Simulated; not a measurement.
# Ge3Ni2Tb2, r2SCAN: a self-consistent calculation at fixed positions

Program: an electronic-structure code (development build), plane waves with its own PAW datasets. The cell is a crystal's, with a point defect. It was generated, and needn't be a real material.

## Input

Lengths are in Å, energies in eV and positions fractional. Keys for the starting density, mixing and convergence are left out.

```yaml
crystal:
  lattice:
    - [4.053261, -0.000126, 0.031395]
    - [2.026882, -8.47189, -0.152166]
    - [-0.030808, -0.082729, -4.041971]
  atoms:
    - { symbol: Ge, position: [0.553162, 0.909154, 0.247222] }
    - { symbol: Ge, position: [0.742597, 0.508785, 0.754428] }
    - { symbol: Ge, position: [0.262347, 0.501196, 0.244423] }
    - { symbol: Ni, position: [0.305685, 0.369606, 0.777967], spin: 2.0 }
    - { symbol: Ni, position: [0.694646, 0.625944, 0.22664], spin: 2.0 }
    - { symbol: Tb, position: [0.090109, 0.794103, 0.741248], spin: 6.0 }
    - { symbol: Tb, position: [0.905917, 0.206348, 0.263628], spin: 6.0 }
kpoints:
  mp_grid: { grid: [5, 2, 5], shift: [0.5, 0.0, 0.5] }
magnetization:
  spin_polarized: true
scf:
  occupations: { method: fermi_dirac }
hamiltonian:
  pseudopotentials: { kind: paw }
  xc: r2scan
basis:
  ecutwfc: 500
```

## Result

- Free energy: -44516.6119 eV per cell, -6359.5160 eV per atom (its zero depends on the PAW datasets)
- Energy extrapolated to zero smearing: -44516.5338 eV per cell
- Valence electrons: 116
- k-points at the start of the run: 26
- Spin: collinear
- Total spin moment of the cell: about 12.1 μB

Electrons near each atom are the smooth valence density's integral over a sphere (radii in Å: Ge 1.40, Ni 1.38, Tb 1.40). The spheres may overlap, only waves up to 11 Å⁻¹ are summed, and the values aren't ionic charges. The spin moments are the program's own, from other spheres that don't overlap.

| Atom | Electrons | Spin moment, μB |
|---|---|---|
| Ge 1 | 12.98 | -0.02 |
| Ge 2 | 13.38 | -0.01 |
| Ge 3 | 13.38 | -0.01 |
| Ni 4 | 17.96 | 0.01 |
| Ni 5 | 18.24 | 0.00 |
| Tb 6 | 16.71 | 5.97 |
| Tb 7 | 16.62 | 5.97 |

Long-wave Fourier components of the smooth valence density, as its integral over the cell times exp(-iG·r), in electrons:

| h k l | d, Å | Re | Im |
|---|---|---|---|
| 0 1 0 | 8.467 | -29.7 | 7.68 |
| 0 2 0 | 4.233 | 1.92 | 9.16 |
| 0 0 1 | 4.039 | 3.92 | -11.3 |
| 1 1 0 | 3.942 | -2.86 | -2.56 |
| 1 0 0 | 3.941 | 0.56 | 3.94 |
| 0 1 1 | 3.704 | -3.15 | -8.64 |
| 0 1 -1 | 3.590 | -5.65 | 8.78 |
| 1 2 0 | 3.293 | 9.22 | -6.64 |
| 1 -1 0 | 3.291 | 14.1 | 7.48 |
| 0 2 1 | 2.983 | -27.2 | -4.23 |
| 0 2 -1 | 2.865 | 30.2 | 5.40 |
| 1 0 -1 | 2.856 | -24.0 | -9.80 |
| 1 1 -1 | 2.829 | 18.1 | -7.09 |
| 0 3 0 | 2.822 | -16.0 | 11.9 |

This state isn't known to be the ground state. An open f shell has many self-consistent states, and a run often ends in a higher one.
